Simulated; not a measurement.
# Yb2PdO4, r2SCAN: a self-consistent calculation at fixed positions

Program: an electronic-structure code (development build), plane waves with its own PAW datasets. The cell is a known structure type with other elements put in, at an estimated volume. It was generated, and needn't be a real material.

## Input

Lengths are in Å, energies in eV and positions fractional. Keys for the starting density, mixing and convergence are left out.

```yaml
crystal:
  lattice:
    - [0.0, 3.83842754, 0.0]
    - [3.83842754, 0.0, 0.0]
    - [1.91921427, 1.91921427, -5.9729909]
  atoms:
    - { symbol: Yb, position: [0.351, 0.351, 0.298] }
    - { symbol: Yb, position: [0.649, 0.649, 0.702] }
    - { symbol: Pd, position: [0.0, 0.0, 0.0] }
    - { symbol: O, position: [0.5, 0.0, 0.0] }
    - { symbol: O, position: [0.0, 0.5, 0.0] }
    - { symbol: O, position: [0.75, 0.25, 0.5] }
    - { symbol: O, position: [0.25, 0.75, 0.5] }
kpoints:
  mp_grid: { grid: [5, 5, 3], shift: [0.5, 0.5, 0.5] }
magnetization:
  spin_polarized: true
scf:
  occupations: { method: cold, width: 0.0391 }
hamiltonian:
  pseudopotentials: { kind: paw }
  xc: r2scan
basis:
  ecutwfc: 500
```

## Result

- Free energy: -36878.5433 eV per cell, -5268.3633 eV per atom (its zero depends on the PAW datasets)
- Energy extrapolated to zero smearing: -36878.5433 eV per cell
- Valence electrons: 90
- k-points at the start of the run: 24
- Spin: collinear
- Total spin moment of the cell: about 2.0 μB

Electrons near each atom are the smooth valence density's integral over a sphere (radii in Å: Yb 1.40, Pd 1.40, O 0.95). The spheres may overlap, only waves up to 11 Å⁻¹ are summed, and the values aren't ionic charges. The spin moments are the program's own, from other spheres that don't overlap.

| Atom | Electrons | Spin moment, μB |
|---|---|---|
| Yb 1 | 21.99 | 0.86 |
| Yb 2 | 21.99 | 0.86 |
| Pd 3 | 18.12 | 0.03 |
| O 4 | 5.81 | 0.04 |
| O 5 | 5.81 | 0.04 |
| O 6 | 5.75 | 0.08 |
| O 7 | 5.75 | 0.08 |

Long-wave Fourier components of the smooth valence density, as its integral over the cell times exp(-iG·r), in electrons:

| h k l | d, Å | Re | Im |
|---|---|---|---|
| 0 0 1 | 5.973 | 3.01 | 0.00 |
| 0 1 0 | 3.654 | -8.25 | 0.00 |
| 1 0 0 | 3.654 | -8.25 | 0.00 |
| 0 1 1 | 3.654 | -8.25 | 0.00 |
| 1 0 1 | 3.654 | -8.25 | 0.00 |
| 0 0 2 | 2.986 | 2.68 | 0.00 |
| 0 1 -1 | 2.764 | 40.0 | 0.00 |
| 1 0 -1 | 2.764 | 40.0 | 0.00 |
| 0 1 2 | 2.764 | 40.0 | 0.00 |
| 1 0 2 | 2.764 | 40.0 | 0.00 |
| 1 1 1 | 2.714 | 24.4 | 0.00 |
| 1 -1 0 | 2.714 | 24.4 | 0.00 |
| 1 1 2 | 2.471 | 1.40 | 0.00 |
| 1 -1 1 | 2.471 | 1.40 | 0.00 |

This state isn't known to be the ground state.
